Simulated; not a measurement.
# Ga2Ag2, PBE: a self-consistent calculation at fixed positions

Program: an electronic-structure code (development build), plane waves with its own PAW datasets. The cell is strained, with displaced atoms. It was generated, and needn't be a real material.

## Input

Lengths are in Å, energies in eV and positions fractional. Keys for the starting density, mixing and convergence are left out.

```yaml
crystal:
  lattice:
    - [3.093233, 0.000376, -3.097682]
    - [0.00055, 3.097736, 0.000174]
    - [3.09247, 0.000724, 3.096919]
  atoms:
    - { symbol: Ga, position: [0.974661, 0.496088, 0.514151] }
    - { symbol: Ga, position: [0.517964, 0.488897, 0.998545] }
    - { symbol: Ag, position: [0.003206, 0.989745, 0.009503] }
    - { symbol: Ag, position: [0.506434, 0.010483, 0.518968] }
kpoints:
  mp_grid: { grid: [4, 6, 4], shift: [0.5, 0.0, 0.5] }
magnetization:
  spin_polarized: false
scf:
  occupations: { method: methfessel_paxton, width: 0.1021 }
  lower_state_search: "off"
hamiltonian:
  pseudopotentials: { kind: paw }
  xc: pbe
basis:
  ecutwfc: 420
```

## Result

- Free energy: -22746.0672 eV per cell, -5686.5168 eV per atom (its zero depends on the PAW datasets)
- Energy extrapolated to zero smearing: -22746.0673 eV per cell
- Valence electrons: 64
- k-points at the start of the run: 48
- Spin: not polarised

Electrons near each atom are the smooth valence density's integral over a sphere (radii in Å: Ga 1.40, Ag 1.40). The spheres may overlap, only waves up to 11 Å⁻¹ are summed, and the values aren't ionic charges.

| Atom | Electrons |
|---|---|
| Ga 1 | 12.26 |
| Ga 2 | 12.26 |
| Ag 3 | 18.25 |
| Ag 4 | 18.28 |

Long-wave Fourier components of the smooth valence density, as its integral over the cell times exp(-iG·r), in electrons:

| h k l | d, Å | Re | Im |
|---|---|---|---|
| 1 0 0 | 4.378 | -0.06 | 3.22 |
| 0 0 1 | 4.377 | 0.12 | 1.96 |
| 0 1 0 | 3.098 | 7.29 | -0.89 |
| 1 0 -1 | 3.097 | 7.64 | 0.38 |
| 1 0 1 | 3.093 | 7.19 | -2.78 |
| 1 1 0 | 2.529 | 0.18 | -0.18 |
| 0 1 1 | 2.529 | 0.20 | 0.91 |
| 1 -1 0 | 2.529 | -0.10 | -3.78 |
| 0 1 -1 | 2.528 | -0.10 | 1.20 |
| 1 -1 -1 | 2.190 | 33.1 | 1.35 |
| 1 1 -1 | 2.190 | 33.2 | 2.69 |
| 1 1 1 | 2.189 | 33.2 | -1.79 |
| 2 0 0 | 2.189 | 32.9 | -0.48 |
| 1 -1 1 | 2.188 | 33.2 | -3.16 |

This state isn't known to be the ground state.
